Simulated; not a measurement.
# InKRb2Br6, PBE: a self-consistent calculation at fixed positions

Program: an electronic-structure code (development build), plane waves with its own PAW datasets. The cell is a known structure type with other elements put in, at an estimated volume. It was generated, and needn't be a real material.

## Input

Lengths are in Å, energies in eV and positions fractional. Keys for the starting density, mixing and convergence are left out.

```yaml
crystal:
  lattice:
    - [0.0, 5.235215, 5.235215]
    - [5.235215, 0.0, 5.235215]
    - [5.235215, 5.235215, 0.0]
  atoms:
    - { symbol: In, position: [0.0, 0.0, 0.0] }
    - { symbol: K, position: [0.5, 0.5, 0.5] }
    - { symbol: Rb, position: [0.25, 0.25, 0.25] }
    - { symbol: Rb, position: [0.75, 0.75, 0.75] }
    - { symbol: Br, position: [0.228, 0.228, 0.772] }
    - { symbol: Br, position: [0.772, 0.772, 0.228] }
    - { symbol: Br, position: [0.772, 0.228, 0.228] }
    - { symbol: Br, position: [0.228, 0.772, 0.772] }
    - { symbol: Br, position: [0.228, 0.772, 0.228] }
    - { symbol: Br, position: [0.772, 0.228, 0.772] }
kpoints:
  mp_grid: { grid: [3, 3, 3], shift: [0.0, 0.0, 0.0] }
magnetization:
  spin_polarized: false
scf:
  occupations: { method: methfessel_paxton, width: 0.0251 }
  lower_state_search: "off"
hamiltonian:
  pseudopotentials: { kind: paw }
  xc: pbe
basis:
  ecutwfc: 420
```

## Result

- Free energy: -30379.2140 eV per cell, -3037.9214 eV per atom (its zero depends on the PAW datasets)
- Energy extrapolated to zero smearing: -30379.2140 eV per cell
- Valence electrons: 82
- k-points at the start of the run: 4
- Spin: not polarised

Electrons near each atom are the smooth valence density's integral over a sphere (radii in Å: In 1.40, K 1.40, Rb 1.40, Br 1.40). The spheres may overlap, only waves up to 11 Å⁻¹ are summed, and the values aren't ionic charges.

| Atom | Electrons |
|---|---|
| In 1 | 12.17 |
| K 2 | 8.02 |
| Rb 3 | 7.44 |
| Rb 4 | 7.44 |
| Br 5 | 6.28 |
| Br 6 | 6.28 |
| Br 7 | 6.28 |
| Br 8 | 6.28 |
| Br 9 | 6.28 |
| Br 10 | 6.28 |

Long-wave Fourier components of the smooth valence density, as its integral over the cell times exp(-iG·r), in electrons:

| h k l | d, Å | Re | Im |
|---|---|---|---|
| 0 1 0 | 6.045 | 8.17 | 0.00 |
| 1 0 0 | 6.045 | 8.17 | 0.00 |
| 0 0 1 | 6.045 | 8.17 | 0.00 |
| 1 1 1 | 6.045 | 8.17 | 0.00 |
| 0 1 1 | 5.235 | 15.3 | 0.00 |
| 1 0 1 | 5.235 | 15.3 | 0.00 |
| 1 1 0 | 5.235 | 15.3 | 0.00 |
| 1 -1 0 | 3.702 | 17.7 | 0.00 |
| 0 1 -1 | 3.702 | 17.7 | 0.00 |
| 1 0 -1 | 3.702 | 17.7 | 0.00 |
| 1 2 1 | 3.702 | 17.7 | 0.00 |
| 2 1 1 | 3.702 | 17.7 | 0.00 |
| 1 1 2 | 3.702 | 17.7 | 0.00 |
| 0 2 1 | 3.157 | 1.73 | 0.00 |

This state isn't known to be the ground state.
